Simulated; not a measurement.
# O3TiLa, PBE0: a self-consistent calculation at fixed positions

Program: an electronic-structure code (development build), plane waves with its own PAW datasets. The cell is strained, with displaced atoms. It was generated, and needn't be a real material.

## Input

Lengths are in Å, energies in eV and positions fractional. Keys for the starting density, mixing and convergence are left out.

```yaml
crystal:
  lattice:
    - [4.057593, 0.081526, 0.028459]
    - [0.081526, 3.950073, 0.003445]
    - [0.028459, 0.003445, 3.944354]
  atoms:
    - { symbol: O, position: [0.516663, 0.507124, 0.987112], spin: 0.0 }
    - { symbol: O, position: [0.017627, 0.505869, 0.5045], spin: 0.0 }
    - { symbol: O, position: [0.494716, 0.973648, 0.522778], spin: 0.0 }
    - { symbol: Ti, position: [0.528636, 0.5129, 0.499127], spin: 1.0 }
    - { symbol: La, position: [0.005777, 0.980643, 0.026948], spin: 0.0 }
kpoints:
  mp_grid: { grid: [5, 5, 5], shift: [0, 0, 0] }
magnetization:
  spin_polarized: true
scf:
  occupations: { method: fermi_dirac }
hamiltonian:
  pseudopotentials: { kind: paw }
  xc: pbe0
basis:
  ecutwfc: 420
```

## Result

- Free energy: -10462.9136 eV per cell, -2092.5827 eV per atom (its zero depends on the PAW datasets)
- Energy extrapolated to zero smearing: -10462.9116 eV per cell
- Valence electrons: 41
- k-points at the start of the run: 63
- Spin: collinear
- Total spin moment of the cell: about 1.0 μB

Electrons near each atom are the smooth valence density's integral over a sphere (radii in Å: O 0.95, Ti 1.40, La 1.40). The spheres may overlap, only waves up to 11 Å⁻¹ are summed, and the values aren't ionic charges. The spin moments are the program's own, from other spheres that don't overlap.

| Atom | Electrons | Spin moment, μB |
|---|---|---|
| O 1 | 5.78 | 0.00 |
| O 2 | 5.75 | 0.02 |
| O 3 | 5.79 | -0.01 |
| Ti 4 | 12.07 | 0.57 |
| La 5 | 7.99 | 0.04 |

Long-wave Fourier components of the smooth valence density, as its integral over the cell times exp(-iG·r), in electrons:

| h k l | d, Å | Re | Im |
|---|---|---|---|
| 1 0 0 | 4.055 | -7.95 | 1.15 |
| 0 1 0 | 3.948 | -8.25 | 2.73 |
| 0 0 1 | 3.944 | -8.18 | 0.29 |
| 1 1 0 | 2.888 | 6.12 | -2.41 |
| 1 0 1 | 2.847 | 5.97 | -1.72 |
| 1 0 -1 | 2.807 | 5.90 | 1.15 |
| 0 1 1 | 2.792 | 6.07 | -1.24 |
| 0 1 -1 | 2.788 | 5.93 | -0.42 |
| 1 -1 0 | 2.773 | 5.89 | -0.58 |
| 1 1 1 | 2.342 | 7.77 | 0.61 |
| 1 1 -1 | 2.318 | 7.42 | 2.05 |
| 1 -1 1 | 2.278 | 7.16 | -1.46 |
| 1 -1 -1 | 2.259 | 7.18 | -0.01 |
| 2 0 0 | 2.027 | 15.2 | -2.93 |

This state isn't known to be the ground state. A hybrid can settle in a wrong state on a partly filled d or f shell, so these values are doubtful.
